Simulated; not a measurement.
# O2SeTb2, PBE: a self-consistent calculation at fixed positions

Program: an electronic-structure code (development build), plane waves with its own PAW datasets. The cell is a known structure type with other elements put in, at an estimated volume. It was generated, and needn't be a real material.

## Input

Lengths are in Å, energies in eV and positions fractional. Keys for the starting density, mixing and convergence are left out.

```yaml
crystal:
  lattice:
    - [3.965891, 0.0, 0.0]
    - [-1.982945, 3.434566, 0.0]
    - [0.0, 0.0, 6.824227]
  atoms:
    - { symbol: O, position: [0.3333, 0.6667, 0.64] }
    - { symbol: O, position: [0.6667, 0.3333, 0.36] }
    - { symbol: Se, position: [0.0, 0.0, 0.0] }
    - { symbol: Tb, position: [0.3333, 0.6667, 0.29] }
    - { symbol: Tb, position: [0.6667, 0.3333, 0.71] }
kpoints:
  mp_grid: { grid: [5, 5, 3], shift: [0.0, 0.0, 0.0] }
magnetization:
  spin_polarized: false
scf:
  occupations: { method: fermi_dirac }
  lower_state_search: "off"
hamiltonian:
  pseudopotentials: { kind: paw }
  xc: pbe
basis:
  ecutwfc: 420
```

## Result

- Free energy: -26490.2738 eV per cell, -5298.0548 eV per atom (its zero depends on the PAW datasets)
- Energy extrapolated to zero smearing: -26489.5102 eV per cell
- Valence electrons: 66
- k-points at the start of the run: 24
- Spin: not polarised

Electrons near each atom are the smooth valence density's integral over a sphere (radii in Å: O 0.95, Se 1.40, Tb 1.40). The spheres may overlap, only waves up to 11 Å⁻¹ are summed, and the values aren't ionic charges.

| Atom | Electrons |
|---|---|
| O 1 | 5.64 |
| O 2 | 5.64 |
| Se 3 | 15.05 |
| Tb 4 | 16.85 |
| Tb 5 | 16.85 |

Long-wave Fourier components of the smooth valence density, as its integral over the cell times exp(-iG·r), in electrons:

| h k l | d, Å | Re | Im |
|---|---|---|---|
| 0 0 1 | 6.824 | -0.89 | 0.00 |
| 0 1 0 | 3.435 | -5.86 | 0.00 |
| 1 0 0 | 3.435 | -5.86 | 0.00 |
| 1 -1 0 | 3.435 | -5.89 | 0.00 |
| 0 0 2 | 3.412 | -12.3 | 0.00 |
| 0 1 1 | 3.068 | 30.6 | 0.00 |
| 0 1 -1 | 3.068 | 3.34 | 0.00 |
| 1 0 1 | 3.068 | 3.34 | 0.00 |
| 1 0 -1 | 3.068 | 30.6 | 0.00 |
| 1 -1 1 | 3.068 | 30.6 | 0.00 |
| 1 -1 -1 | 3.068 | 3.35 | 0.00 |
| 0 1 2 | 2.421 | 16.8 | 0.00 |
| 0 1 -2 | 2.421 | 20.0 | 0.00 |
| 1 0 2 | 2.421 | 20.0 | 0.00 |

This state isn't known to be the ground state.
